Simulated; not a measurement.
# HgSnCu2S4, r2SCAN: a self-consistent calculation at fixed positions

Program: an electronic-structure code (development build), plane waves with its own PAW datasets. The cell is strained, with displaced atoms. It was generated, and needn't be a real material.

## Input

Lengths are in Å, energies in eV and positions fractional. Keys for the starting density, mixing and convergence are left out.

```yaml
crystal:
  lattice:
    - [0.048626, 5.676175, -0.056812]
    - [5.66849, 0.048626, -0.020124]
    - [2.878141, 2.917687, -5.583454]
  atoms:
    - { symbol: Hg, position: [0.993019, 0.988305, 0.005208] }
    - { symbol: Sn, position: [0.513271, 0.507054, 0.997676] }
    - { symbol: Cu, position: [0.245456, 0.741348, 0.502278] }
    - { symbol: Cu, position: [0.760942, 0.257916, 0.490235] }
    - { symbol: S, position: [0.59929, 0.595705, 0.278537] }
    - { symbol: S, position: [0.391593, 0.872423, 0.728765] }
    - { symbol: S, position: [0.121947, 0.119846, 0.270102] }
    - { symbol: S, position: [0.881868, 0.412098, 0.7184] }
kpoints:
  mp_grid: { grid: [4, 4, 3], shift: [0.0, 0.0, 0.5] }
magnetization:
  spin_polarized: true
scf:
  occupations: { method: fermi_dirac }
hamiltonian:
  pseudopotentials: { kind: paw }
  xc: r2scan
basis:
  ecutwfc: 500
```

## Result

- Free energy: -36755.0983 eV per cell, -4594.3873 eV per atom (its zero depends on the PAW datasets)
- Energy extrapolated to zero smearing: -36755.0957 eV per cell
- Valence electrons: 96
- k-points at the start of the run: 26
- Spin: collinear, with every site's spin moment under 0.01 μB

Electrons near each atom are the smooth valence density's integral over a sphere (radii in Å: Hg 1.40, Sn 1.40, Cu 1.40, S 1.32). The spheres may overlap, only waves up to 11 Å⁻¹ are summed, and the values aren't ionic charges.

| Atom | Electrons |
|---|---|
| Hg 1 | 18.54 |
| Sn 2 | 12.26 |
| Cu 3 | 18.60 |
| Cu 4 | 18.51 |
| S 5 | 5.41 |
| S 6 | 5.37 |
| S 7 | 5.36 |
| S 8 | 5.41 |

Long-wave Fourier components of the smooth valence density, as its integral over the cell times exp(-iG·r), in electrons:

| h k l | d, Å | Re | Im |
|---|---|---|---|
| 0 0 1 | 5.544 | -9.18 | -1.22 |
| 1 0 1 | 5.093 | 4.61 | 0.78 |
| 0 1 1 | 5.061 | 5.20 | 0.71 |
| 0 1 0 | 5.033 | 2.65 | 2.03 |
| 1 0 0 | 5.011 | 6.69 | 1.31 |
| 1 1 1 | 4.045 | -7.47 | -0.49 |
| 1 -1 0 | 3.976 | -7.46 | -0.49 |
| 1 1 2 | 3.298 | 52.1 | 12.8 |
| 1 -1 1 | 3.245 | 52.1 | -12.6 |
| 1 1 0 | 3.238 | 51.7 | -11.6 |
| 1 -1 -1 | 3.217 | 51.7 | 9.78 |
| 1 0 2 | 3.126 | 4.39 | -0.06 |
| 0 1 2 | 3.106 | 5.72 | 0.16 |
| 0 1 -1 | 3.086 | 8.39 | 1.94 |

This state isn't known to be the ground state.
